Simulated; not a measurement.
# Li2S2H2, PBE: a self-consistent calculation at fixed positions

Program: an electronic-structure code (development build), plane waves with its own PAW datasets. The cell is strained, with displaced atoms. It was generated, and needn't be a real material.

## Input

Lengths are in Å, energies in eV and positions fractional. Keys for the starting density, mixing and convergence are left out.

```yaml
crystal:
  lattice:
    - [-6.197767, 0.02208, -0.014236]
    - [0.01645, -2.808419, 2.771261]
    - [-0.003698, 2.864539, 2.828435]
  atoms:
    - { symbol: Li, position: [0.496685, 0.515722, 0.488997] }
    - { symbol: Li, position: [0.003357, 0.509541, 0.483296] }
    - { symbol: S, position: [0.25791, 0.470011, 0.025166] }
    - { symbol: S, position: [0.751924, 0.978342, 0.466791] }
    - { symbol: H, position: [0.747274, 0.973435, 0.146987] }
    - { symbol: H, position: [0.255565, 0.143809, 0.971586] }
kpoints:
  mp_grid: { grid: [3, 5, 5], shift: [0.0, 0.0, 0.0] }
magnetization:
  spin_polarized: false
scf:
  occupations: { method: fermi_dirac }
  lower_state_search: "off"
hamiltonian:
  pseudopotentials: { kind: paw }
  xc: pbe
basis:
  ecutwfc: 420
```

## Result

- Free energy: -2249.7317 eV per cell, -374.9553 eV per atom (its zero depends on the PAW datasets)
- Energy extrapolated to zero smearing: -2249.7317 eV per cell
- Valence electrons: 20
- k-points at the start of the run: 38
- Spin: not polarised

Electrons near each atom are the smooth valence density's integral over a sphere (radii in Å: Li 1.40, S 1.32, H 0.66). The spheres may overlap, only waves up to 11 Å⁻¹ are summed, and the values aren't ionic charges.

| Atom | Electrons |
|---|---|
| Li 1 | 2.76 |
| Li 2 | 2.71 |
| S 3 | 5.58 |
| S 4 | 5.59 |
| H 5 | 0.81 |
| H 6 | 0.80 |

Long-wave Fourier components of the smooth valence density, as its integral over the cell times exp(-iG·r), in electrons:

| h k l | d, Å | Re | Im |
|---|---|---|---|
| 1 0 0 | 6.198 | -0.24 | -0.09 |
| 0 0 1 | 4.025 | -3.15 | -2.31 |
| 0 1 0 | 3.945 | -3.14 | -0.35 |
| 1 0 1 | 3.378 | 0.63 | -6.58 |
| 1 0 -1 | 3.373 | -1.06 | -6.46 |
| 1 -1 0 | 3.341 | 1.86 | 6.61 |
| 1 1 0 | 3.316 | -1.51 | 6.50 |
| 2 0 0 | 3.099 | -2.94 | 0.36 |
| 0 1 -1 | 2.836 | -0.63 | -1.26 |
| 0 1 1 | 2.799 | -0.25 | -1.71 |
| 1 -1 1 | 2.586 | 1.90 | -0.29 |
| 1 1 -1 | 2.572 | -1.78 | -0.18 |
| 1 -1 -1 | 2.556 | -0.58 | -0.06 |
| 1 1 1 | 2.547 | 0.69 | 0.22 |

This state isn't known to be the ground state.
